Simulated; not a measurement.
# RbHgF3Cs2Au2, a composed functional: a self-consistent calculation at fixed positions

Program: an electronic-structure code (development build), plane waves with its own PAW datasets. The cell is a stack of two films. It was generated, and needn't be a real material.

## Input

Lengths are in Å, energies in eV and positions fractional. Keys for the starting density, mixing and convergence are left out.

```yaml
crystal:
  lattice:
    - [4.48896, 0.004441, 8.0e-06]
    - [-0.004441, -4.485038, -0.015582]
    - [2.3e-05, 0.047488, 13.762462]
  atoms:
    - { symbol: Rb, position: [0.861909, 0.533996, 0.267364] }
    - { symbol: Hg, position: [0.327835, 0.02534, 0.07961] }
    - { symbol: F, position: [0.317317, 0.55047, 0.083] }
    - { symbol: F, position: [0.849512, 0.043182, 0.096985] }
    - { symbol: F, position: [0.341567, 0.038632, 0.254295] }
    - { symbol: Cs, position: [0.466925, 0.989709, 0.444346] }
    - { symbol: Cs, position: [0.489236, 0.947887, 0.75257] }
    - { symbol: Au, position: [0.015174, 0.495635, 0.586223] }
    - { symbol: Au, position: [0.980149, 0.436196, 0.90118] }
kpoints:
  mp_grid: { grid: [4, 4, 2], shift: [0.0, 0.0, 0.5] }
magnetization:
  spin_polarized: false
scf:
  occupations: { method: fermi_dirac, width: 0.0286 }
  lower_state_search: "off"
hamiltonian:
  pseudopotentials: { kind: paw }
  xc: { exchange: { b88: 0.32, slater: 0.68 }, correlation: vwn5 }
basis:
  ecutwfc: 420
```

## Result

- Free energy: -56458.4425 eV per cell, -6273.1603 eV per atom (its zero depends on the PAW datasets)
- Energy extrapolated to zero smearing: -56458.4392 eV per cell
- Valence electrons: 106
- k-points at the start of the run: 16
- Spin: not polarised

Electrons near each atom are the smooth valence density's integral over a sphere (radii in Å: Rb 1.40, Hg 1.40, F 0.96, Cs 1.40, Au 1.40). The spheres may overlap, only waves up to 11 Å⁻¹ are summed, and the values aren't ionic charges.

| Atom | Electrons |
|---|---|
| Rb 1 | 7.42 |
| Hg 2 | 18.42 |
| F 3 | 6.64 |
| F 4 | 6.64 |
| F 5 | 6.65 |
| Cs 6 | 6.70 |
| Cs 7 | 6.67 |
| Au 8 | 17.74 |
| Au 9 | 17.67 |

Long-wave Fourier components of the smooth valence density, as its integral over the cell times exp(-iG·r), in electrons:

| h k l | d, Å | Re | Im |
|---|---|---|---|
| 0 0 1 | 13.762 | 19.3 | -6.24 |
| 0 0 2 | 6.881 | 13.5 | -19.6 |
| 0 0 3 | 4.587 | -4.76 | 3.89 |
| 1 0 0 | 4.489 | 14.1 | -16.4 |
| 0 1 0 | 4.485 | -3.07 | -6.87 |
| 0 1 -1 | 4.273 | 10.0 | 14.4 |
| 1 0 -1 | 4.268 | 5.63 | -24.8 |
| 1 0 1 | 4.268 | -9.86 | 5.99 |
| 0 1 1 | 4.256 | 11.3 | -27.6 |
| 0 1 -2 | 3.769 | -8.17 | 6.76 |
| 1 0 -2 | 3.760 | 22.0 | -10.3 |
| 1 0 2 | 3.760 | -5.41 | -4.10 |
| 0 1 2 | 3.745 | -2.91 | -13.8 |
| 0 0 4 | 3.441 | -16.0 | -23.6 |

This state isn't known to be the ground state.
